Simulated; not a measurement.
# HoLa2, PBE: a self-consistent calculation at fixed positions

Program: an electronic-structure code (development build), plane waves with its own PAW datasets. The cell is a known structure type with other elements put in, then strained and with its atoms displaced. It was generated, and needn't be a real material.

## Input

Lengths are in Å, energies in eV and positions fractional. Keys for the starting density, mixing and convergence are left out.

```yaml
crystal:
  lattice:
    - [3.052418, 5.331886, 0.227224]
    - [-3.096163, 5.357143, 0.158861]
    - [0.065195, 0.212579, 5.81337]
  atoms:
    - { symbol: Ho, position: [0.994957, 0.007712, 0.992466] }
    - { symbol: La, position: [0.325905, 0.327634, 0.497666] }
    - { symbol: La, position: [0.668143, 0.670627, 0.516031] }
kpoints:
  mp_grid: { grid: [4, 4, 3], shift: [0.5, 0.0, 0.0] }
magnetization:
  spin_polarized: false
scf:
  occupations: { method: fermi_dirac }
  lower_state_search: "off"
hamiltonian:
  pseudopotentials: { kind: paw }
  xc: pbe
basis:
  ecutwfc: 420
```

## Result

- Free energy: -23814.4793 eV per cell, -7938.1598 eV per atom (its zero depends on the PAW datasets)
- Energy extrapolated to zero smearing: -23813.9660 eV per cell
- Valence electrons: 43
- k-points at the start of the run: 24
- Spin: not polarised

Electrons near each atom are the smooth valence density's integral over a sphere (radii in Å: Ho 1.40, La 1.40). The spheres may overlap, only waves up to 11 Å⁻¹ are summed, and the values aren't ionic charges.

| Atom | Electrons |
|---|---|
| Ho 1 | 18.75 |
| La 2 | 8.17 |
| La 3 | 8.17 |

Long-wave Fourier components of the smooth valence density, as its integral over the cell times exp(-iG·r), in electrons:

| h k l | d, Å | Re | Im |
|---|---|---|---|
| 0 0 1 | 5.801 | 2.09 | 1.56 |
| 0 1 0 | 5.348 | 10.5 | -0.90 |
| 1 1 0 | 5.334 | 9.34 | -0.50 |
| 1 0 0 | 5.305 | 10.5 | 0.42 |
| 1 1 1 | 4.077 | 23.1 | 0.36 |
| 1 0 1 | 4.028 | 20.8 | 1.14 |
| 0 1 1 | 3.965 | 20.6 | -0.20 |
| 0 1 -1 | 3.900 | 21.4 | -1.21 |
| 1 0 -1 | 3.810 | 21.2 | 0.11 |
| 1 1 -1 | 3.791 | 20.8 | -0.62 |
| 1 2 0 | 3.091 | 22.0 | -0.67 |
| 1 -1 0 | 3.074 | 21.8 | 1.22 |
| 2 1 0 | 3.066 | 21.9 | 0.55 |
| 0 0 2 | 2.900 | 21.1 | 0.59 |

This state isn't known to be the ground state.
